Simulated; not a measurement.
# Ca2Al4, PBE0: a self-consistent calculation at fixed positions

Program: an electronic-structure code (development build), plane waves with its own PAW datasets. The cell is strained, with displaced atoms. It was generated, and needn't be a real material.

## Input

Lengths are in Å, energies in eV and positions fractional. Keys for the starting density, mixing and convergence are left out.

```yaml
crystal:
  lattice:
    - [0.001791, 3.960566, 3.994018]
    - [4.003298, -0.007214, 4.003023]
    - [3.976459, 3.942731, 0.019625]
  atoms:
    - { symbol: Ca, position: [0.113161, 0.11313, 0.115066] }
    - { symbol: Ca, position: [0.879739, 0.869007, 0.919123] }
    - { symbol: Al, position: [0.447284, 0.510714, 0.545586] }
    - { symbol: Al, position: [0.038144, 0.502337, 0.465704] }
    - { symbol: Al, position: [0.479385, 0.495203, 0.047727] }
    - { symbol: Al, position: [0.537407, 0.043677, 0.459489] }
kpoints:
  mp_grid: { grid: [2, 2, 3], shift: [0, 0, 0] }
magnetization:
  spin_polarized: false
scf:
  occupations: { method: methfessel_paxton, width: 0.0166 }
hamiltonian:
  pseudopotentials: { kind: paw }
  xc: pbe0
basis:
  ecutwfc: 420
```

## Result

The hybrid ran on the mesh above. Its free energy and density were then corrected to a 4×4×4 mesh, by adding the change that a PBE run showed between the two meshes.

- Free energy: -5788.5492 eV per cell, -964.7582 eV per atom (its zero depends on the PAW datasets)
- Valence electrons: 32
- k-points at the start of the run: 8
- Spin: not polarised

Electrons near each atom are the smooth valence density's integral over a sphere (radii in Å: Ca 1.40, Al 1.40). The spheres may overlap, only waves up to 11 Å⁻¹ are summed, and the values aren't ionic charges.

| Atom | Electrons |
|---|---|
| Ca 1 | 8.52 |
| Ca 2 | 8.50 |
| Al 3 | 2.08 |
| Al 4 | 2.16 |
| Al 5 | 2.23 |
| Al 6 | 2.16 |

Long-wave Fourier components of the smooth valence density, as the integral over the cell of the density times exp(-iG·r), in electrons:

| h k l | d, Å | Re | Im |
|---|---|---|---|
| 0 1 0 | 4.609 | 7.55 | 0.26 |
| 1 1 1 | 4.598 | -4.67 | -0.43 |
| 1 0 0 | 4.596 | 8.01 | -0.50 |
| 0 0 1 | 4.568 | 9.11 | -2.07 |
| 0 1 1 | 3.989 | 2.50 | 0.02 |
| 1 1 0 | 3.989 | 1.13 | 1.61 |
| 1 0 1 | 3.955 | 3.04 | 0.06 |
| 1 2 1 | 2.831 | -10.3 | -0.46 |
| 1 -1 0 | 2.817 | 10.4 | -0.09 |
| 2 1 1 | 2.812 | -10.1 | 0.25 |
| 1 0 -1 | 2.810 | 10.3 | 1.39 |
| 0 1 -1 | 2.805 | 10.2 | 1.74 |
| 1 1 2 | 2.800 | -9.53 | 0.89 |
| 0 2 1 | 2.412 | -5.14 | -0.01 |

This state isn't known to be the ground state.
